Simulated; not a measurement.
# Sr2F12Pb2, r2SCAN: a self-consistent calculation at fixed positions

Program: an electronic-structure code (development build), plane waves with its own PAW datasets. The cell is strained, with displaced atoms. It was generated, and needn't be a real material.

## Input

Lengths are in Å, energies in eV and positions fractional. Keys for the starting density, mixing and convergence are left out.

```yaml
crystal:
  lattice:
    - [5.203458, 0.000509, 0.017061]
    - [0.000509, 5.281745, 0.034654]
    - [0.029341, 0.059597, 9.043641]
  atoms:
    - { symbol: Sr, position: [0.997125, 0.968275, 0.006765] }
    - { symbol: Sr, position: [0.015418, 0.99296, 0.507037] }
    - { symbol: F, position: [0.192499, 0.187005, 0.246504] }
    - { symbol: F, position: [0.783778, 0.205045, 0.758981] }
    - { symbol: F, position: [0.80991, 0.801189, 0.254721] }
    - { symbol: F, position: [0.20371, 0.814666, 0.750396] }
    - { symbol: F, position: [0.794951, 0.827567, 0.759472] }
    - { symbol: F, position: [0.195199, 0.816766, 0.251433] }
    - { symbol: F, position: [0.173422, 0.202866, 0.751614] }
    - { symbol: F, position: [0.805415, 0.201786, 0.248453] }
    - { symbol: F, position: [0.009348, 0.517825, 0.481507] }
    - { symbol: F, position: [0.504886, 0.018626, 0.012704] }
    - { symbol: F, position: [0.507598, 0.488825, 0.991884] }
    - { symbol: F, position: [0.519662, 0.504334, 0.490543] }
    - { symbol: Pb, position: [0.471189, 0.496704, 0.243058] }
    - { symbol: Pb, position: [0.504744, 0.492312, 0.757659] }
kpoints:
  mp_grid: { grid: [4, 4, 2], shift: [0.0, 0.5, 0.5] }
magnetization:
  spin_polarized: false
scf:
  occupations: { method: gaussian, width: 0.0248 }
  lower_state_search: "off"
hamiltonian:
  pseudopotentials: { kind: paw }
  xc: r2scan
basis:
  ecutwfc: 500
```

## Result

- Free energy: -40671.6316 eV per cell, -2541.9770 eV per atom (its zero depends on the PAW datasets)
- Energy extrapolated to zero smearing: -40671.6292 eV per cell
- Valence electrons: 132
- k-points at the start of the run: 16
- Spin: not polarised

Electrons near each atom are the smooth valence density's integral over a sphere (radii in Å: Sr 1.40, F 0.96, Pb 1.40). The spheres may overlap, only waves up to 11 Å⁻¹ are summed, and the values aren't ionic charges.

| Atom | Electrons |
|---|---|
| Sr 1 | 7.94 |
| Sr 2 | 7.92 |
| F 3 | 6.68 |
| F 4 | 6.68 |
| F 5 | 6.65 |
| F 6 | 6.66 |
| F 7 | 6.67 |
| F 8 | 6.68 |
| F 9 | 6.67 |
| F 10 | 6.64 |
| F 11 | 6.65 |
| F 12 | 6.68 |
| F 13 | 6.72 |
| F 14 | 6.66 |
| Pb 15 | 11.70 |
| Pb 16 | 11.76 |

Long-wave Fourier components of the smooth valence density, as the integral over the cell of the density times exp(-iG·r), in electrons:

| h k l | d, Å | Re | Im |
|---|---|---|---|
| 0 0 1 | 9.043 | 2.01 | -1.43 |
| 0 1 0 | 5.281 | -1.61 | -0.09 |
| 1 0 0 | 5.203 | -2.68 | -0.61 |
| 0 1 1 | 4.587 | 13.4 | -1.10 |
| 0 1 -1 | 4.535 | 11.5 | -2.08 |
| 1 0 1 | 4.523 | -16.4 | -0.07 |
| 0 0 2 | 4.521 | -32.3 | 2.52 |
| 1 0 -1 | 4.497 | -11.3 | 2.58 |
| 1 1 0 | 3.707 | 34.7 | 2.74 |
| 1 -1 0 | 3.706 | 33.1 | -2.99 |
| 0 1 2 | 3.457 | -1.60 | -1.71 |
| 1 1 1 | 3.447 | 1.78 | 4.00 |
| 1 -1 -1 | 3.435 | 1.11 | -0.49 |
| 1 0 2 | 3.424 | -1.73 | 1.64 |

This state isn't known to be the ground state.
